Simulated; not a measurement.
# Sn4Pd4S4, PBE: a self-consistent calculation at fixed positions

Program: an electronic-structure code (development build), plane waves with its own PAW datasets. The cell is a known structure type with other elements put in, then strained and with its atoms displaced. It was generated, and needn't be a real material.

## Input

Lengths are in Å, energies in eV and positions fractional. Keys for the starting density, mixing and convergence are left out.

```yaml
crystal:
  lattice:
    - [6.841315, -0.003827, -0.028899]
    - [-0.002422, 4.370446, 0.011976]
    - [-0.031345, 0.020524, 7.487118]
  atoms:
    - { symbol: Sn, position: [0.29454, 0.247904, 0.40897] }
    - { symbol: Sn, position: [0.201705, 0.746797, 0.910895] }
    - { symbol: Sn, position: [0.800646, 0.24274, 0.086901] }
    - { symbol: Sn, position: [0.691429, 0.748216, 0.591091] }
    - { symbol: Pd, position: [0.202067, 0.237354, 0.090768] }
    - { symbol: Pd, position: [0.302411, 0.747711, 0.589133] }
    - { symbol: Pd, position: [0.70062, 0.232667, 0.418694] }
    - { symbol: Pd, position: [0.801392, 0.748972, 0.91866] }
    - { symbol: S, position: [0.999025, 0.253076, 0.704362] }
    - { symbol: S, position: [0.499268, 0.742085, 0.205316] }
    - { symbol: S, position: [0.495405, 0.263828, 0.796164] }
    - { symbol: S, position: [0.996998, 0.738116, 0.292033] }
kpoints:
  mp_grid: { grid: [3, 4, 3], shift: [0.0, 0.5, 0.0] }
magnetization:
  spin_polarized: false
scf:
  occupations: { method: fermi_dirac }
  lower_state_search: "off"
hamiltonian:
  pseudopotentials: { kind: paw }
  xc: pbe
basis:
  ecutwfc: 420
```

## Result

- Free energy: -55594.5787 eV per cell, -4632.8816 eV per atom (its zero depends on the PAW datasets)
- Energy extrapolated to zero smearing: -55594.4626 eV per cell
- Valence electrons: 152
- k-points at the start of the run: 18
- Spin: not polarised

Electrons near each atom are the smooth valence density's integral over a sphere (radii in Å: Sn 1.40, Pd 1.40, S 1.32). The spheres may overlap, only waves up to 11 Å⁻¹ are summed, and the values aren't ionic charges.

| Atom | Electrons |
|---|---|
| Sn 1 | 12.36 |
| Sn 2 | 12.34 |
| Sn 3 | 12.35 |
| Sn 4 | 12.36 |
| Pd 5 | 17.44 |
| Pd 6 | 17.44 |
| Pd 7 | 17.40 |
| Pd 8 | 17.43 |
| S 9 | 5.11 |
| S 10 | 5.12 |
| S 11 | 5.13 |
| S 12 | 5.12 |

Long-wave Fourier components of the smooth valence density, as its integral over the cell times exp(-iG·r), in electrons:

| h k l | d, Å | Re | Im |
|---|---|---|---|
| 0 0 1 | 7.487 | 0.26 | -0.04 |
| 1 0 0 | 6.841 | -0.54 | -0.45 |
| 1 0 -1 | 5.072 | 23.4 | 1.12 |
| 1 0 1 | 5.029 | 22.8 | -0.84 |
| 0 1 0 | 4.370 | 1.79 | 0.15 |
| 0 1 1 | 3.783 | -34.6 | -1.13 |
| 0 1 -1 | 3.765 | 34.2 | 2.54 |
| 0 0 2 | 3.743 | 30.0 | -1.37 |
| 1 -1 0 | 3.685 | 0.28 | 1.77 |
| 1 1 0 | 3.681 | -0.01 | -0.06 |
| 2 0 0 | 3.421 | -57.5 | 0.17 |
| 1 -1 -1 | 3.318 | 13.6 | -1.48 |
| 1 1 1 | 3.304 | -11.4 | 1.18 |
| 1 1 -1 | 3.303 | -12.3 | -2.09 |

This state isn't known to be the ground state.
